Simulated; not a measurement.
# Mo2Cd2O7, a composed functional: a self-consistent calculation at fixed positions

Program: an electronic-structure code (development build), plane waves with its own PAW datasets. The cell is a crystal's, with a point defect. It was generated, and needn't be a real material.

## Input

Lengths are in Å, energies in eV and positions fractional. Keys for the starting density, mixing and convergence are left out.

```yaml
crystal:
  lattice:
    - [-0.027148, 5.155728, -0.0599]
    - [5.153085, -0.027148, -0.042705]
    - [2.609335, 2.629325, -5.703408]
  atoms:
    - { symbol: Mo, position: [0.381444, 0.13039, 0.740285] }
    - { symbol: Mo, position: [0.630062, 0.898257, 0.241697] }
    - { symbol: Cd, position: [0.875014, 0.625746, 0.745826] }
    - { symbol: Cd, position: [0.132469, 0.372162, 0.251426] }
    - { symbol: O, position: [0.133873, 0.286907, 0.91353] }
    - { symbol: O, position: [0.778072, 0.953061, 0.41455] }
    - { symbol: O, position: [0.446391, 0.820251, 0.907784] }
    - { symbol: O, position: [0.301062, 0.635601, 0.413882] }
    - { symbol: O, position: [0.228444, 0.043727, 0.584906] }
    - { symbol: O, position: [0.549785, 0.196704, 0.081567] }
    - { symbol: O, position: [0.702145, 0.368965, 0.582395] }
kpoints:
  mp_grid: { grid: [4, 4, 3], shift: [0.0, 0.5, 0.5] }
magnetization:
  spin_polarized: false
scf:
  occupations: { method: gaussian, width: 0.2512 }
  lower_state_search: "off"
hamiltonian:
  pseudopotentials: { kind: paw }
  xc: { exchange: r2scan, correlation: pbe }
basis:
  ecutwfc: 500
```

## Result

- Free energy: -30449.4212 eV per cell, -2768.1292 eV per atom (its zero depends on the PAW datasets)
- Energy extrapolated to zero smearing: -30449.4188 eV per cell
- Valence electrons: 110
- k-points at the start of the run: 24
- Spin: not polarised

Electrons near each atom are the smooth valence density's integral over a sphere (radii in Å: Mo 1.40, Cd 1.40, O 0.95). The spheres may overlap, only waves up to 11 Å⁻¹ are summed, and the values aren't ionic charges.

| Atom | Electrons |
|---|---|
| Mo 1 | 14.89 |
| Mo 2 | 14.17 |
| Cd 3 | 18.44 |
| Cd 4 | 18.43 |
| O 5 | 5.77 |
| O 6 | 5.83 |
| O 7 | 5.87 |
| O 8 | 5.77 |
| O 9 | 5.85 |
| O 10 | 5.90 |
| O 11 | 5.86 |

Long-wave Fourier components of the smooth valence density, as its integral over the cell times exp(-iG·r), in electrons:

| h k l | d, Å | Re | Im |
|---|---|---|---|
| 0 0 1 | 5.650 | -5.62 | 2.99 |
| 1 0 1 | 4.731 | -9.68 | -1.22 |
| 0 1 1 | 4.718 | -6.56 | -6.02 |
| 0 1 0 | 4.659 | -1.75 | -6.65 |
| 1 0 0 | 4.649 | -0.04 | -4.11 |
| 1 -1 0 | 3.664 | -4.42 | 3.43 |
| 1 1 1 | 3.624 | 4.29 | -4.23 |
| 1 1 2 | 3.091 | 42.9 | -4.48 |
| 1 -1 1 | 3.081 | 43.1 | 4.87 |
| 1 0 2 | 3.076 | -5.20 | 2.08 |
| 1 -1 -1 | 3.068 | -47.2 | 3.10 |
| 0 1 2 | 3.065 | -1.17 | -2.85 |
| 0 1 -1 | 3.017 | 6.64 | -2.40 |
| 1 1 0 | 3.013 | -39.4 | 0.07 |

This state isn't known to be the ground state.
